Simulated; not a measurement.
# O6Ti2B2, PBE +U: a self-consistent calculation at fixed positions

Program: an electronic-structure code (development build), plane waves with its own PAW datasets. The cell is strained, with displaced atoms. It was generated, and needn't be a real material.

## Input

Lengths are in Å, energies in eV and positions fractional. Keys for the starting density, mixing and convergence are left out.

```yaml
crystal:
  lattice:
    - [2.456371, 3.921585, 0.002193]
    - [-2.401207, 3.889736, 0.013075]
    - [-0.029994, -2.594369, 4.999319]
  atoms:
    - { symbol: O, position: [0.951101, 0.261894, 0.765643] }
    - { symbol: O, position: [0.55233, 0.941277, 0.753872] }
    - { symbol: O, position: [0.248299, 0.542951, 0.763553] }
    - { symbol: O, position: [0.044837, 0.763872, 0.258878] }
    - { symbol: O, position: [0.451435, 0.046983, 0.251958] }
    - { symbol: O, position: [0.756034, 0.438844, 0.247239] }
    - { symbol: Ti, position: [0.004571, 0.014646, 0.00082] }
    - { symbol: Ti, position: [0.534221, 0.521271, 0.511169] }
    - { symbol: B, position: [0.226564, 0.255554, 0.743619] }
    - { symbol: B, position: [0.757284, 0.735261, 0.251731] }
kpoints:
  mp_grid: { grid: [5, 5, 4], shift: [0.0, 0.5, 0.5] }
magnetization:
  spin_polarized: true
scf:
  occupations: { method: fermi_dirac }
hamiltonian:
  pseudopotentials: { kind: paw }
  xc: pbe
  hubbard:
    projectors: all-electron-ortho-atomic
    sites: [{ species: Ti, l: d, u_eff: 2.13 }]
total_charge: -1
basis:
  ecutwfc: 420
```

## Result

- Free energy: -8711.6802 eV per cell, -871.1680 eV per atom (its zero depends on the PAW datasets)
- Energy extrapolated to zero smearing: -8711.6399 eV per cell
- Valence electrons: 67
- k-points at the start of the run: 50
- Spin: collinear
- Total spin moment of the cell: about 3.0 μB

Electrons near each atom are the smooth valence density's integral over a sphere (radii in Å: O 0.95, Ti 1.40, B 1.15). The spheres may overlap, only waves up to 11 Å⁻¹ are summed, and the values aren't ionic charges. The spin moments are the program's own, from other spheres that don't overlap.

| Atom | Electrons | Spin moment, μB |
|---|---|---|
| O 1 | 6.05 | -0.01 |
| O 2 | 5.88 | -0.01 |
| O 3 | 5.98 | 0.00 |
| O 4 | 5.94 | -0.01 |
| O 5 | 5.85 | -0.01 |
| O 6 | 6.02 | -0.01 |
| Ti 7 | 11.59 | 0.93 |
| Ti 8 | 11.60 | 0.99 |
| B 9 | 5.35 | 0.01 |
| B 10 | 5.09 | 0.01 |

Long-wave Fourier components of the smooth valence density, as its integral over the cell times exp(-iG·r), in electrons:

| h k l | d, Å | Re | Im |
|---|---|---|---|
| 0 0 1 | 5.004 | 0.76 | 0.56 |
| 1 0 0 | 3.998 | 0.81 | 1.84 |
| 0 1 0 | 3.961 | -0.17 | 0.17 |
| 1 1 -1 | 3.776 | 0.20 | 2.03 |
| 1 0 -1 | 3.635 | 9.70 | -1.42 |
| 0 1 -1 | 3.589 | 9.52 | -0.79 |
| 1 1 0 | 3.470 | 8.75 | -4.25 |
| 1 0 1 | 2.781 | 19.1 | -2.23 |
| 0 1 1 | 2.776 | 18.2 | -3.50 |
| 1 1 -2 | 2.701 | 19.3 | -1.96 |
| 0 0 2 | 2.502 | -12.8 | 1.04 |
| 1 0 -2 | 2.435 | -1.00 | -0.76 |
| 1 -1 0 | 2.429 | 2.69 | 0.26 |
| 0 1 -2 | 2.416 | 0.10 | -0.14 |

This state isn't known to be the ground state.
